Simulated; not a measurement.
# Zn2Na2Sb2, PBE: a self-consistent calculation at fixed positions

Program: an electronic-structure code (development build), plane waves with its own PAW datasets. The cell matches entry 7221369 of the Crystallography Open Database, at 1.000 times its volume per atom.

## Input

Lengths are in Å, energies in eV and positions fractional. Keys for the starting density, mixing and convergence are left out.

```yaml
crystal:
  lattice:
    - [4.439379, 0.0, 0.0]
    - [0.0, 4.439379, 0.0]
    - [0.0, 0.0, 7.488953]
  atoms:
    - { symbol: Zn, position: [0.75, 0.25, 0.5] }
    - { symbol: Zn, position: [0.25, 0.75, 0.5] }
    - { symbol: Na, position: [0.25, 0.25, 0.153] }
    - { symbol: Na, position: [0.75, 0.75, 0.847] }
    - { symbol: Sb, position: [0.25, 0.25, 0.721] }
    - { symbol: Sb, position: [0.75, 0.75, 0.279] }
kpoints:
  mp_grid: { grid: [4, 4, 3], shift: [0.0, 0.0, 0.0] }
magnetization:
  spin_polarized: false
scf:
  occupations: { method: fermi_dirac, width: 0.045 }
  lower_state_search: "off"
hamiltonian:
  pseudopotentials: { kind: paw }
  xc: pbe
basis:
  ecutwfc: 420
```

## Result

- Free energy: -22581.5898 eV per cell, -3763.5983 eV per atom (its zero depends on the PAW datasets)
- Energy extrapolated to zero smearing: -22581.5849 eV per cell
- Valence electrons: 72
- k-points at the start of the run: 12
- Spin: not polarised

Electrons near each atom are the smooth valence density's integral over a sphere (radii in Å: Zn 1.40, Na 1.40, Sb 1.40). The spheres may overlap, only waves up to 11 Å⁻¹ are summed, and the values aren't ionic charges.

| Atom | Electrons |
|---|---|
| Zn 1 | 11.16 |
| Zn 2 | 11.16 |
| Na 3 | 8.23 |
| Na 4 | 8.23 |
| Sb 5 | 13.18 |
| Sb 6 | 13.18 |

Long-wave Fourier components of the smooth valence density, as its integral over the cell times exp(-iG·r), in electrons:

| h k l | d, Å | Re | Im |
|---|---|---|---|
| 0 0 1 | 7.489 | -17.7 | 0.00 |
| 0 1 1 | 3.819 | 9.09 | 0.00 |
| 0 1 -1 | 3.819 | -9.09 | 0.00 |
| 1 0 1 | 3.819 | 9.09 | 0.00 |
| 1 0 -1 | 3.819 | -9.09 | 0.00 |
| 0 0 2 | 3.744 | -5.90 | 0.00 |
| 1 1 0 | 3.139 | -14.7 | 0.00 |
| 1 -1 0 | 3.139 | 14.7 | 0.00 |
| 1 1 1 | 2.895 | -20.9 | 0.00 |
| 1 1 -1 | 2.895 | -20.9 | 0.00 |
| 1 -1 1 | 2.895 | 20.9 | 0.00 |
| 1 -1 -1 | 2.895 | 20.9 | 0.00 |
| 0 1 2 | 2.862 | -18.3 | 0.00 |
| 0 1 -2 | 2.862 | 18.3 | 0.00 |

This state isn't known to be the ground state.
